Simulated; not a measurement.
# O2Dy2Se, PBE: a self-consistent calculation at fixed positions

Program: an electronic-structure code (development build), plane waves with its own PAW datasets. The cell is a known structure type with other elements put in, then strained and with its atoms displaced. It was generated, and needn't be a real material.

## Input

Lengths are in Å, energies in eV and positions fractional. Keys for the starting density, mixing and convergence are left out.

```yaml
crystal:
  lattice:
    - [3.822881, -0.117734, 0.113005]
    - [-2.013401, 3.446282, -0.057361]
    - [0.200839, -0.001763, 6.871638]
  atoms:
    - { symbol: O, position: [0.312344, 0.694281, 0.635432] }
    - { symbol: O, position: [0.700037, 0.37015, 0.393878] }
    - { symbol: Dy, position: [0.356937, 0.687592, 0.308807], spin: 5, spin_axis: [0.02921, -0.00026, 0.99957] }
    - { symbol: Dy, position: [0.657578, 0.342429, 0.707684], spin: -5, spin_axis: [0.02921, -0.00026, 0.99957] }
    - { symbol: Se, position: [0.968734, 0.005597, 0.030622] }
kpoints:
  mp_grid: { grid: [6, 5, 3], shift: [0.0, 0.5, 0.0] }
magnetization:
  noncollinear: true
  spin_orbit: false
scf:
  occupations: { method: fermi_dirac }
hamiltonian:
  pseudopotentials: { kind: paw }
  xc: pbe
basis:
  ecutwfc: 420
```

## Result

- Free energy: -27824.0156 eV per cell, -5564.8031 eV per atom (its zero depends on the PAW datasets)
- Energy extrapolated to zero smearing: -27823.8626 eV per cell
- Valence electrons: 68
- k-points at the start of the run: 46
- Spin: spinor wavefunctions
- Total spin moment of the cell: about (-0.3, 0.0, -10.0) μB

Electrons near each atom are the smooth valence density's integral over a sphere (radii in Å: O 0.95, Dy 1.40, Se 1.40). The spheres may overlap, only waves up to 11 Å⁻¹ are summed, and the values aren't ionic charges. The spin moments are the program's own, under a smooth weight round each atom that overlaps its neighbours', so an atom can show some of a neighbour's spin and they needn't add up to the total.

| Atom | Electrons | Spin moment (x, y, z), μB |
|---|---|---|
| O 1 | 5.73 | -0.01, 0.00, -0.21 |
| O 2 | 5.74 | -0.01, 0.00, -0.22 |
| Dy 3 | 17.93 | -0.14, 0.00, -4.72 |
| Dy 4 | 17.95 | -0.14, 0.00, -4.70 |
| Se 5 | 15.15 | 0.00, 0.00, -0.09 |

Long-wave Fourier components of the smooth valence density, as its integral over the cell times exp(-iG·r), in electrons:

| h k l | d, Å | Re | Im |
|---|---|---|---|
| 0 0 1 | 6.863 | -4.85 | -1.51 |
| 0 0 2 | 3.431 | -10.4 | -2.30 |
| 1 -1 0 | 3.412 | -6.59 | 1.13 |
| 0 1 0 | 3.383 | -5.96 | 1.84 |
| 1 0 0 | 3.238 | -7.60 | 3.09 |
| 1 -1 1 | 3.119 | 36.0 | 0.30 |
| 0 1 1 | 3.037 | 33.7 | -5.60 |
| 0 1 -1 | 3.031 | 2.22 | 1.51 |
| 1 -1 -1 | 2.994 | 0.88 | 5.02 |
| 1 0 1 | 2.988 | 4.45 | 0.39 |
| 1 0 -1 | 2.873 | 29.5 | 4.00 |
| 1 -1 2 | 2.484 | 11.4 | -1.36 |
| 1 0 2 | 2.417 | 21.9 | -3.10 |
| 0 1 2 | 2.412 | 11.1 | -5.51 |

This state isn't known to be the ground state. An open f shell has many self-consistent states, and a run often ends in a higher one.
